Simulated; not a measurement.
# Rb2Te2Au2, PBE: a self-consistent calculation at fixed positions

Program: an electronic-structure code (development build), plane waves with its own PAW datasets. The cell matches entry 1510282 of the Crystallography Open Database, at 1.022 times its volume per atom.

## Input

Lengths are in Å, energies in eV and positions fractional. Keys for the starting density, mixing and convergence are left out.

```yaml
crystal:
  lattice:
    - [4.713981, 0.0, 0.0]
    - [-2.35699, 4.082429, 0.0]
    - [0.0, 0.0, 10.448992]
  atoms:
    - { symbol: Rb, position: [0.0, 0.0, 0.0] }
    - { symbol: Rb, position: [0.0, 0.0, 0.5] }
    - { symbol: Te, position: [0.3333, 0.6667, 0.75] }
    - { symbol: Te, position: [0.6666, 0.3333, 0.25] }
    - { symbol: Au, position: [0.3333, 0.6667, 0.25] }
    - { symbol: Au, position: [0.6666, 0.3333, 0.75] }
kpoints:
  mp_grid: { grid: [5, 5, 2], shift: [0.0, 0.0, 0.5] }
magnetization:
  spin_polarized: false
scf:
  occupations: { method: fermi_dirac }
  lower_state_search: "off"
hamiltonian:
  pseudopotentials: { kind: paw }
  xc: pbe
basis:
  ecutwfc: 420
```

## Result

- Free energy: -46797.2645 eV per cell, -7799.5441 eV per atom (its zero depends on the PAW datasets)
- Energy extrapolated to zero smearing: -46797.2533 eV per cell
- Valence electrons: 88
- k-points at the start of the run: 9
- Spin: not polarised

Electrons near each atom are the smooth valence density's integral over a sphere (radii in Å: Rb 1.40, Te 1.40, Au 1.40). The spheres may overlap, only waves up to 11 Å⁻¹ are summed, and the values aren't ionic charges.

| Atom | Electrons |
|---|---|
| Rb 1 | 7.46 |
| Rb 2 | 7.46 |
| Te 3 | 14.16 |
| Te 4 | 14.16 |
| Au 5 | 17.86 |
| Au 6 | 17.86 |

Long-wave Fourier components of the smooth valence density, as the integral over the cell of the density times exp(-iG·r), in electrons:

| h k l | d, Å | Re | Im |
|---|---|---|---|
| 0 0 2 | 5.224 | -45.1 | 0.00 |
| 0 1 0 | 4.082 | -14.9 | 0.00 |
| 1 0 0 | 4.082 | -14.9 | -0.01 |
| 1 -1 0 | 4.082 | -14.9 | -0.01 |
| 0 1 1 | 3.803 | 4.66 | 0.00 |
| 0 1 -1 | 3.803 | -4.66 | 0.00 |
| 1 0 1 | 3.803 | -4.66 | 0.00 |
| 1 0 -1 | 3.803 | 4.66 | 0.00 |
| 1 -1 1 | 3.803 | 4.66 | 0.00 |
| 1 -1 -1 | 3.803 | -4.66 | 0.00 |
| 0 1 2 | 3.217 | 31.4 | 0.00 |
| 0 1 -2 | 3.217 | 31.4 | 0.00 |
| 1 0 2 | 3.217 | 31.4 | 0.01 |
| 1 0 -2 | 3.217 | 31.4 | 0.01 |

This state isn't known to be the ground state.
